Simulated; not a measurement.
# NiAgTe2, PBE: a self-consistent calculation at fixed positions

Program: an electronic-structure code (development build), plane waves with its own PAW datasets. The cell is a known structure type with other elements put in, then strained and with its atoms displaced. It was generated, and needn't be a real material.

## Input

Lengths are in Å, energies in eV and positions fractional. Keys for the starting density, mixing and convergence are left out.

```yaml
crystal:
  lattice:
    - [3.582418, -0.016303, -0.061926]
    - [-1.805327, 3.271773, -0.035547]
    - [-0.11961, -2.335754, 7.995314]
  atoms:
    - { symbol: Ni, position: [0.49706, 0.965987, 0.508306] }
    - { symbol: Ag, position: [0.998862, 0.012193, 0.000867] }
    - { symbol: Te, position: [0.053278, 0.166543, 0.358463] }
    - { symbol: Te, position: [0.928432, 0.804377, 0.682836] }
kpoints:
  mp_grid: { grid: [6, 6, 3], shift: [0.0, 0.0, 0.5] }
magnetization:
  spin_polarized: false
scf:
  occupations: { method: fermi_dirac }
  lower_state_search: "off"
hamiltonian:
  pseudopotentials: { kind: paw }
  xc: pbe
basis:
  ecutwfc: 420
```

## Result

- Free energy: -27389.6506 eV per cell, -6847.4127 eV per atom (its zero depends on the PAW datasets)
- Energy extrapolated to zero smearing: -27389.6046 eV per cell
- Valence electrons: 69
- k-points at the start of the run: 56
- Spin: not polarised

Electrons near each atom are the smooth valence density's integral over a sphere (radii in Å: Ni 1.38, Ag 1.40, Te 1.40). The spheres may overlap, only waves up to 11 Å⁻¹ are summed, and the values aren't ionic charges.

| Atom | Electrons |
|---|---|
| Ni 1 | 18.28 |
| Ag 2 | 17.98 |
| Te 3 | 14.29 |
| Te 4 | 14.27 |

Long-wave Fourier components of the smooth valence density, as its integral over the cell times exp(-iG·r), in electrons:

| h k l | d, Å | Re | Im |
|---|---|---|---|
| 0 0 1 | 7.943 | -14.5 | 2.78 |
| 0 0 2 | 3.971 | 20.0 | 0.92 |
| 0 1 -1 | 3.249 | 10.4 | -2.22 |
| 1 -1 0 | 3.129 | 13.6 | 3.31 |
| 0 1 0 | 3.114 | 34.5 | 2.71 |
| 1 0 0 | 3.080 | 16.7 | 0.86 |
| 1 0 -1 | 3.061 | 23.6 | 0.56 |
| 1 -1 1 | 3.040 | 29.6 | -2.97 |
| 0 1 -2 | 2.911 | 7.95 | -2.89 |
| 1 -1 -1 | 2.798 | 8.08 | -2.46 |
| 1 0 1 | 2.714 | 10.8 | 0.59 |
| 1 0 -2 | 2.675 | -13.3 | -5.33 |
| 0 0 3 | 2.647 | 14.1 | -4.45 |
| 0 1 1 | 2.642 | -17.7 | -2.35 |

This state isn't known to be the ground state.
